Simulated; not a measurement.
# Os2LaSi2, a composed functional: a self-consistent calculation at fixed positions

Program: an electronic-structure code (development build), plane waves with its own PAW datasets. The cell is a known structure type with other elements put in, then strained and with its atoms displaced. It was generated, and needn't be a real material.

## Input

Lengths are in Å, energies in eV and positions fractional. Keys for the starting density, mixing and convergence are left out.

```yaml
crystal:
  lattice:
    - [-0.092651, 4.298186, 0.012547]
    - [4.156553, -0.092651, 0.082762]
    - [1.934141, 2.087939, -5.139]
  atoms:
    - { symbol: Os, position: [0.835148, 0.301737, 0.472317] }
    - { symbol: Os, position: [0.316085, 0.755169, 0.472804] }
    - { symbol: La, position: [0.978781, 0.071679, 0.99806] }
    - { symbol: Si, position: [0.350617, 0.352604, 0.244229] }
    - { symbol: Si, position: [0.603324, 0.598268, 0.75239] }
kpoints:
  mp_grid: { grid: [5, 5, 4], shift: [0.5, 0.5, 0.0] }
magnetization:
  spin_polarized: false
scf:
  occupations: { method: fermi_dirac }
  lower_state_search: "off"
hamiltonian:
  pseudopotentials: { kind: paw }
  xc: { exchange: { pbe: 0.3, b88: 0.7 }, correlation: vwn5 }
basis:
  ecutwfc: 420
```

## Result

- Free energy: -30639.4729 eV per cell, -6127.8946 eV per atom (its zero depends on the PAW datasets)
- Energy extrapolated to zero smearing: -30639.4181 eV per cell
- Valence electrons: 51
- k-points at the start of the run: 51
- Spin: not polarised

Electrons near each atom are the smooth valence density's integral over a sphere (radii in Å: Os 1.40, La 1.40, Si 1.40). The spheres may overlap, only waves up to 11 Å⁻¹ are summed, and the values aren't ionic charges.

| Atom | Electrons |
|---|---|
| Os 1 | 15.16 |
| Os 2 | 15.03 |
| La 3 | 8.33 |
| Si 4 | 4.33 |
| Si 5 | 3.83 |

Long-wave Fourier components of the smooth valence density, as its integral over the cell times exp(-iG·r), in electrons:

| h k l | d, Å | Re | Im |
|---|---|---|---|
| 0 0 1 | 5.184 | -18.3 | -4.46 |
| 1 0 0 | 3.978 | 4.42 | -0.23 |
| 1 0 1 | 3.958 | 1.75 | 0.83 |
| 0 1 0 | 3.907 | -0.75 | -2.44 |
| 0 1 1 | 3.803 | 5.76 | -2.89 |
| 1 -1 0 | 3.053 | -11.9 | 7.80 |
| 1 1 1 | 2.921 | -9.77 | 7.75 |
| 0 1 -1 | 2.708 | 6.37 | -2.17 |
| 1 0 -1 | 2.702 | 3.56 | 1.17 |
| 1 0 2 | 2.683 | 5.17 | 0.59 |
| 1 -1 1 | 2.658 | 18.5 | -0.21 |
| 0 1 2 | 2.607 | 1.54 | -1.48 |
| 1 -1 -1 | 2.604 | 16.3 | -5.35 |
| 0 0 2 | 2.592 | 15.9 | 5.24 |

This state isn't known to be the ground state.
